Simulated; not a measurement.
# ScNb, PBE: a self-consistent calculation at fixed positions

Program: an electronic-structure code (development build), plane waves with its own PAW datasets. The cell is a known structure type with other elements put in, at an estimated volume. It was generated, and needn't be a real material.

## Input

Lengths are in Å, energies in eV and positions fractional. Keys for the starting density, mixing and convergence are left out.

```yaml
crystal:
  lattice:
    - [3.283809, 0.0, 0.0]
    - [0.0, 3.283809, 0.0]
    - [0.0, 0.0, 3.283809]
  atoms:
    - { symbol: Sc, position: [0.5, 0.5, 0.5] }
    - { symbol: Nb, position: [0.0, 0.0, 0.0] }
kpoints:
  mp_grid: { grid: [6, 6, 6], shift: [0.0, 0.0, 0.0] }
magnetization:
  spin_polarized: false
scf:
  occupations: { method: fermi_dirac, width: 0.0745 }
  lower_state_search: "off"
hamiltonian:
  pseudopotentials: { kind: paw }
  xc: pbe
basis:
  ecutwfc: 420
```

## Result

- Free energy: -6687.1523 eV per cell, -3343.5761 eV per atom (its zero depends on the PAW datasets)
- Energy extrapolated to zero smearing: -6687.1233 eV per cell
- Valence electrons: 24
- k-points at the start of the run: 20
- Spin: not polarised

Electrons near each atom are the smooth valence density's integral over a sphere (radii in Å: Sc 1.40, Nb 1.40). The spheres may overlap, only waves up to 11 Å⁻¹ are summed, and the values aren't ionic charges.

| Atom | Electrons |
|---|---|
| Sc 1 | 10.01 |
| Nb 2 | 11.50 |

Long-wave Fourier components of the smooth valence density, as its integral over the cell times exp(-iG·r), in electrons:

| h k l | d, Å | Re | Im |
|---|---|---|---|
| 0 0 1 | 3.284 | 0.61 | 0.00 |
| 0 1 0 | 3.284 | 0.61 | 0.00 |
| 1 0 0 | 3.284 | 0.61 | 0.00 |
| 0 1 1 | 2.322 | 9.74 | 0.00 |
| 0 1 -1 | 2.322 | 9.74 | 0.00 |
| 1 0 1 | 2.322 | 9.74 | 0.00 |
| 1 0 -1 | 2.322 | 9.74 | 0.00 |
| 1 1 0 | 2.322 | 9.74 | 0.00 |
| 1 -1 0 | 2.322 | 9.74 | 0.00 |
| 1 1 1 | 1.896 | -0.46 | 0.00 |
| 1 1 -1 | 1.896 | -0.46 | 0.00 |
| 1 -1 1 | 1.896 | -0.46 | 0.00 |
| 1 -1 -1 | 1.896 | -0.46 | 0.00 |
| 0 0 2 | 1.642 | 5.39 | 0.00 |

This state isn't known to be the ground state.
